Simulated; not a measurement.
# Tm2Sb2, PBE +U: a self-consistent calculation at fixed positions

Program: an electronic-structure code (development build), plane waves with its own PAW datasets. The cell is a known structure type with other elements put in, at an estimated volume. It was generated, and needn't be a real material.

## Input

Lengths are in Å, energies in eV and positions fractional. Keys for the starting density, mixing and convergence are left out.

```yaml
crystal:
  lattice:
    - [6.16097657, 3.08048828, 3.08048828]
    - [3.08048828, 6.16097657, 3.08048828]
    - [3.08048828, 3.08048828, 6.16097657]
  atoms:
    - { symbol: Tm, position: [0.0, 0.0, 0.0], spin: 2.0 }
    - { symbol: Tm, position: [0.5, 0.5, 0.5], spin: 2.0 }
    - { symbol: Sb, position: [0.25, 0.25, 0.25] }
    - { symbol: Sb, position: [0.75, 0.75, 0.75] }
kpoints:
  mp_grid: { grid: [5, 5, 5], shift: [0.0, 0.0, 0.0] }
magnetization:
  spin_polarized: true
scf:
  occupations: { method: fermi_dirac, width: 0.0969 }
hamiltonian:
  pseudopotentials: { kind: paw }
  xc: pbe
  hubbard:
    projectors: all-electron-ortho-atomic
    sites: [{ species: Tm, l: f, u_eff: 5.23 }]
basis:
  ecutwfc: 420
```

## Result

- Free energy: -38794.2908 eV per cell, -9698.5727 eV per atom (its zero depends on the PAW datasets)
- Energy extrapolated to zero smearing: -38794.2128 eV per cell
- Valence electrons: 76
- k-points at the start of the run: 63 (the crystal's symmetry wasn't imposed)
- Spin: collinear
- Total spin moment of the cell: about 3.2 μB

Electrons near each atom are the smooth valence density's integral over a sphere (radii in Å: Tm 1.40, Sb 1.40). The spheres may overlap, only waves up to 11 Å⁻¹ are summed, and the values aren't ionic charges. The spin moments are the program's own, from other spheres that don't overlap.

| Atom | Electrons | Spin moment, μB |
|---|---|---|
| Tm 1 | 20.83 | 1.58 |
| Tm 2 | 20.83 | 1.58 |
| Sb 3 | 13.32 | -0.01 |
| Sb 4 | 13.32 | -0.01 |

Long-wave Fourier components of the smooth valence density, as its integral over the cell times exp(-iG·r), in electrons:

| h k l | d, Å | Re | Im |
|---|---|---|---|
| 1 0 1 | 3.557 | 13.9 | 0.00 |
| 0 1 1 | 3.557 | 13.9 | 0.00 |
| 1 1 0 | 3.557 | 13.9 | 0.00 |
| 2 2 2 | 3.557 | 13.9 | 0.00 |
| 1 1 2 | 3.080 | 50.0 | 0.00 |
| 2 1 1 | 3.080 | 50.0 | 0.00 |
| 1 2 1 | 3.080 | 50.0 | 0.00 |
| 0 1 -1 | 2.178 | 37.9 | 0.00 |
| 1 0 -1 | 2.178 | 37.9 | 0.00 |
| 1 -1 0 | 2.178 | 37.9 | 0.00 |
| 2 3 3 | 2.178 | 37.9 | 0.00 |
| 3 2 3 | 2.178 | 37.9 | 0.00 |
| 3 3 2 | 2.178 | 37.9 | 0.00 |
| 0 0 2 | 1.858 | 11.0 | 0.00 |

A later search on this cell and these settings reached a lower state, so the state above isn't the ground state. An open f shell has many self-consistent states, and a run often ends in a higher one.
